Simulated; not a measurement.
# Ho2In2Ag4, r2SCAN +U: a self-consistent calculation at fixed positions

Program: an electronic-structure code (development build), plane waves with its own PAW datasets. The cell matches entry 1509820 of the Crystallography Open Database, at 0.993 times its volume per atom.

## Input

Lengths are in Å, energies in eV and positions fractional. Keys for the starting density, mixing and convergence are left out.

```yaml
crystal:
  lattice:
    - [0.0, 3.43873308, 3.43873308]
    - [6.87746617, 0.0, 6.87746617]
    - [3.43873308, 3.43873308, 0.0]
  atoms:
    - { symbol: Ho, position: [0.0, 0.0, 0.0], spin: 4.0 }
    - { symbol: Ho, position: [0.0, 0.5, 0.0], spin: -4.0 }
    - { symbol: In, position: [0.5, 0.25, 0.5], spin: 0.0 }
    - { symbol: In, position: [0.5, 0.75, 0.5], spin: 0.0 }
    - { symbol: Ag, position: [0.25, 0.125, 0.25], spin: 0.0 }
    - { symbol: Ag, position: [0.25, 0.625, 0.25], spin: 0.0 }
    - { symbol: Ag, position: [0.75, 0.375, 0.75], spin: 0.0 }
    - { symbol: Ag, position: [0.75, 0.875, 0.75], spin: 0.0 }
kpoints:
  mp_grid: { grid: [5, 3, 5], shift: [0.0, 0.0, 0.0] }
magnetization:
  spin_polarized: true
scf:
  occupations: { method: gaussian, width: 0.025 }
hamiltonian:
  pseudopotentials: { kind: paw }
  xc: r2scan
  hubbard:
    projectors: all-electron-ortho-atomic
    sites: [{ species: Ho, l: f, u_eff: 4.28 }]
basis:
  ecutwfc: 500
```

## Result

- Free energy: -64306.1525 eV per cell, -8038.2691 eV per atom (its zero depends on the PAW datasets)
- Energy extrapolated to zero smearing: -64306.1520 eV per cell
- Valence electrons: 144
- k-points at the start of the run: 38 (the crystal's symmetry wasn't imposed)
- Spin: collinear
- Total spin moment of the cell: about 0.0 μB

Electrons near each atom are the smooth valence density's integral over a sphere (radii in Å: Ho 1.40, In 1.40, Ag 1.40). The spheres may overlap, only waves up to 11 Å⁻¹ are summed, and the values aren't ionic charges. The spin moments are the program's own, from other spheres that don't overlap.

| Atom | Electrons | Spin moment, μB |
|---|---|---|
| Ho 1 | 18.78 | 4.09 |
| Ho 2 | 18.78 | -4.09 |
| In 3 | 11.52 | 0.00 |
| In 4 | 11.52 | 0.00 |
| Ag 5 | 18.19 | 0.00 |
| Ag 6 | 18.19 | 0.00 |
| Ag 7 | 18.19 | 0.00 |
| Ag 8 | 18.19 | 0.00 |

Long-wave Fourier components of the smooth valence density, as its integral over the cell times exp(-iG·r), in electrons:

| h k l | d, Å | Re | Im |
|---|---|---|---|
| 0 2 0 | 3.971 | 12.8 | 0.00 |
| 1 2 1 | 3.971 | 12.8 | 0.00 |
| 1 0 0 | 3.971 | 12.8 | 0.00 |
| 0 0 1 | 3.971 | 12.8 | 0.00 |
| 1 2 0 | 3.439 | -9.28 | 0.00 |
| 0 2 1 | 3.439 | -9.28 | 0.00 |
| 1 0 1 | 3.439 | -9.28 | 0.00 |
| 1 4 1 | 2.432 | 76.8 | 0.00 |
| 0 2 -1 | 2.432 | 76.8 | 0.00 |
| 1 -2 0 | 2.432 | 76.8 | 0.00 |
| 2 2 1 | 2.432 | 76.8 | 0.00 |
| 1 0 -1 | 2.432 | 76.8 | 0.00 |
| 1 2 2 | 2.432 | 76.8 | 0.00 |
| 1 4 0 | 2.074 | 9.35 | 0.00 |

This state isn't known to be the ground state. An open f shell has many self-consistent states, and a run often ends in a higher one.
